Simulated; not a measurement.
# AgRuBi2Li4, PBE: a self-consistent calculation at fixed positions

Program: an electronic-structure code (development build), plane waves with its own PAW datasets. The cell is a crystal's, with a point defect. It was generated, and needn't be a real material.

## Input

Lengths are in Å, energies in eV and positions fractional. Keys for the starting density, mixing and convergence are left out.

```yaml
crystal:
  lattice:
    - [-3.278782, 0.096876, 3.214978]
    - [3.22995, -0.203326, 3.166146]
    - [-0.300202, 6.486641, -0.106451]
  atoms:
    - { symbol: Ag, position: [0.020703, 0.537302, 0.72471] }
    - { symbol: Ru, position: [0.477742, 0.983712, 0.222701] }
    - { symbol: Bi, position: [0.044697, 0.955371, 0.014481] }
    - { symbol: Bi, position: [0.540187, 0.489846, 0.494127] }
    - { symbol: Li, position: [0.013767, 0.997421, 0.489717] }
    - { symbol: Li, position: [0.494134, 0.545296, 0.012587] }
    - { symbol: Li, position: [0.034314, 0.456454, 0.30211] }
    - { symbol: Li, position: [0.51079, 0.972986, 0.725374] }
kpoints:
  mp_grid: { grid: [4, 4, 3], shift: [0.5, 0.0, 0.5] }
magnetization:
  spin_polarized: false
scf:
  occupations: { method: fermi_dirac }
  lower_state_search: "off"
hamiltonian:
  pseudopotentials: { kind: paw }
  xc: pbe
basis:
  ecutwfc: 420
```

## Result

- Free energy: -39080.9421 eV per cell, -4885.1178 eV per atom (its zero depends on the PAW datasets)
- Energy extrapolated to zero smearing: -39080.8819 eV per cell
- Valence electrons: 77
- k-points at the start of the run: 24
- Spin: not polarised

Electrons near each atom are the smooth valence density's integral over a sphere (radii in Å: Ag 1.40, Ru 1.40, Bi 1.40, Li 1.40). The spheres may overlap, only waves up to 11 Å⁻¹ are summed, and the values aren't ionic charges.

| Atom | Electrons |
|---|---|
| Ag 1 | 18.30 |
| Ru 2 | 15.24 |
| Bi 3 | 13.14 |
| Bi 4 | 13.08 |
| Li 5 | 2.83 |
| Li 6 | 2.97 |
| Li 7 | 2.99 |
| Li 8 | 2.84 |

Long-wave Fourier components of the smooth valence density, as its integral over the cell times exp(-iG·r), in electrons:

| h k l | d, Å | Re | Im |
|---|---|---|---|
| 0 0 1 | 6.463 | -1.55 | 0.97 |
| 1 0 0 | 4.588 | 2.72 | -4.79 |
| 0 1 0 | 4.509 | -2.82 | 7.76 |
| 0 1 -1 | 3.862 | 22.7 | 25.8 |
| 1 0 1 | 3.816 | 9.58 | 16.3 |
| 1 0 -1 | 3.671 | 10.2 | -25.5 |
| 0 1 1 | 3.553 | 15.9 | -17.5 |
| 1 -1 0 | 3.244 | -8.06 | -7.20 |
| 0 0 2 | 3.232 | -4.98 | -8.03 |
| 1 1 0 | 3.189 | -5.58 | -0.33 |
| 1 -1 1 | 3.013 | 1.07 | -5.32 |
| 1 1 -1 | 2.899 | 7.79 | 3.75 |
| 1 1 1 | 2.822 | -5.27 | -3.56 |
| 1 -1 -1 | 2.797 | -0.61 | 3.09 |

This state isn't known to be the ground state.
